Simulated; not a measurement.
# NBrSr2, HSE06: a self-consistent calculation at fixed positions

Program: an electronic-structure code (development build), plane waves with its own PAW datasets. The cell is a known structure type with other elements put in, then strained and with its atoms displaced. It was generated, and needn't be a real material.

## Input

Lengths are in Å, energies in eV and positions fractional. Keys for the starting density, mixing and convergence are left out.

```yaml
crystal:
  lattice:
    - [1.976469, 3.503497, -0.002002]
    - [-2.009653, 3.522656, -0.008196]
    - [0.022157, -2.352598, 7.205477]
  atoms:
    - { symbol: "N", position: [0.52257, 0.502456, 0.514799] }
    - { symbol: Br, position: [0.996653, 0.033533, 0.000866] }
    - { symbol: Sr, position: [0.214699, 0.209164, 0.68484] }
    - { symbol: Sr, position: [0.762659, 0.773123, 0.299769] }
kpoints:
  mp_grid: { grid: [3, 3, 2], shift: [0, 0, 0] }
magnetization:
  spin_polarized: false
scf:
  occupations: { method: fermi_dirac }
hamiltonian:
  pseudopotentials: { kind: paw }
  xc: hse06
basis:
  ecutwfc: 420
```

## Result

The hybrid ran on the mesh above. Its free energy and density were then corrected to a 5×5×3 mesh, by adding the change that a PBE run showed between the two meshes.

- Free energy: -10267.5058 eV per cell, -2566.8764 eV per atom (its zero depends on the PAW datasets)
- Valence electrons: 32
- k-points at the start of the run: 10
- Spin: not polarised

Electrons near each atom are the smooth valence density's integral over a sphere (radii in Å: N 1.02, Br 1.40, Sr 1.40). The spheres may overlap, only waves up to 11 Å⁻¹ are summed, and the values aren't ionic charges.

| Atom | Electrons |
|---|---|
| N 1 | 4.64 |
| Br 2 | 6.18 |
| Sr 3 | 8.11 |
| Sr 4 | 8.04 |

Long-wave Fourier components of the smooth valence density, as the integral over the cell of the density times exp(-iG·r), in electrons:

| h k l | d, Å | Re | Im |
|---|---|---|---|
| 0 0 1 | 7.202 | -4.92 | 0.17 |
| 0 0 2 | 3.601 | -0.48 | -1.64 |
| 1 1 -1 | 3.469 | -0.36 | -0.39 |
| 0 1 0 | 3.435 | 1.63 | -0.60 |
| 1 0 0 | 3.410 | 1.18 | 0.75 |
| 1 1 0 | 3.338 | -2.48 | -2.53 |
| 0 1 -1 | 3.317 | -3.02 | -0.48 |
| 1 0 -1 | 3.288 | -2.84 | -0.32 |
| 1 1 -2 | 2.949 | 14.8 | -0.16 |
| 0 1 1 | 2.921 | 13.8 | -0.18 |
| 1 0 1 | 2.911 | 13.9 | 0.15 |
| 1 1 1 | 2.722 | 4.51 | 1.21 |
| 0 1 -2 | 2.716 | 3.23 | -1.14 |
| 1 0 -2 | 2.696 | 3.54 | -0.16 |

This state isn't known to be the ground state.
